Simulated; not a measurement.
# Pd6Rb2Hf2Ag2, PBEsol +U: a self-consistent calculation at fixed positions

Program: an electronic-structure code (development build), plane waves with its own PAW datasets. The cell is a known structure type with other elements put in, at an estimated volume. It was generated, and needn't be a real material.

## Input

Lengths are in Å, energies in eV and positions fractional. Keys for the starting density, mixing and convergence are left out.

```yaml
crystal:
  lattice:
    - [7.91018, 0.0, 0.0]
    - [0.0, 3.707262, 0.0]
    - [-3.499572, 0.0, 8.893285]
  atoms:
    - { symbol: Pd, position: [0.09686, 0.75, 0.86516] }
    - { symbol: Pd, position: [0.90314, 0.25, 0.13484] }
    - { symbol: Rb, position: [0.74309, 0.25, 0.71155] }
    - { symbol: Rb, position: [0.25691, 0.75, 0.28845] }
    - { symbol: Pd, position: [0.45401, 0.25, 0.1274] }
    - { symbol: Pd, position: [0.54599, 0.75, 0.8726] }
    - { symbol: Hf, position: [0.69567, 0.75, 0.16492] }
    - { symbol: Hf, position: [0.30433, 0.25, 0.83508] }
    - { symbol: Pd, position: [0.73584, 0.75, 0.4349] }
    - { symbol: Pd, position: [0.26416, 0.25, 0.5651] }
    - { symbol: Ag, position: [0.07244, 0.75, 0.60204] }
    - { symbol: Ag, position: [0.92756, 0.25, 0.39796] }
kpoints:
  mp_grid: { grid: [3, 5, 2], shift: [0.0, 0.0, 0.0] }
magnetization:
  spin_polarized: false
scf:
  occupations: { method: fermi_dirac }
  lower_state_search: "off"
hamiltonian:
  pseudopotentials: { kind: paw }
  xc: pbesol
  hubbard:
    projectors: all-electron-ortho-atomic
    sites: [{ species: Hf, l: d, u_eff: 6.26 }]
basis:
  ecutwfc: 420
```

## Result

- Free energy: -94099.4780 eV per cell, -7841.6232 eV per atom (its zero depends on the PAW datasets)
- Energy extrapolated to zero smearing: -94099.4221 eV per cell
- Valence electrons: 216
- k-points at the start of the run: 12
- Spin: not polarised

Electrons near each atom are the smooth valence density's integral over a sphere (radii in Å: Pd 1.40, Rb 1.40, Hf 1.40, Ag 1.40). The spheres may overlap, only waves up to 11 Å⁻¹ are summed, and the values aren't ionic charges.

| Atom | Electrons |
|---|---|
| Pd 1 | 17.47 |
| Pd 2 | 17.47 |
| Rb 3 | 7.51 |
| Rb 4 | 7.51 |
| Pd 5 | 17.46 |
| Pd 6 | 17.46 |
| Hf 7 | 24.18 |
| Hf 8 | 24.18 |
| Pd 9 | 17.51 |
| Pd 10 | 17.51 |
| Ag 11 | 18.55 |
| Ag 12 | 18.55 |

Eigenvalues of the Hubbard occupation matrices (for one spin):

- Hf 7 5d: 0.13 0.15 0.17 0.44 0.53
- Hf 8 5d: 0.13 0.15 0.17 0.44 0.53

Long-wave Fourier components of the smooth valence density, as its integral over the cell times exp(-iG·r), in electrons:

| h k l | d, Å | Re | Im |
|---|---|---|---|
| 0 0 1 | 8.893 | 7.27 | 0.00 |
| 1 0 0 | 7.361 | 7.42 | 0.00 |
| 1 0 -1 | 7.087 | -88.3 | 0.00 |
| 1 0 1 | 4.863 | 18.4 | 0.00 |
| 1 0 -2 | 4.630 | -3.08 | 0.00 |
| 0 0 2 | 4.447 | -6.62 | 0.00 |
| 2 0 -1 | 3.950 | -1.73 | 0.00 |
| 2 0 0 | 3.680 | -17.6 | 0.00 |
| 2 0 -2 | 3.543 | 9.12 | 0.00 |
| 0 1 1 | 3.422 | -2.28 | 0.00 |
| 0 1 -1 | 3.422 | 2.28 | 0.00 |
| 1 1 0 | 3.311 | -31.1 | 0.00 |
| 1 -1 0 | 3.311 | 31.1 | 0.00 |
| 1 0 2 | 3.308 | 21.9 | 0.00 |

This state isn't known to be the ground state.
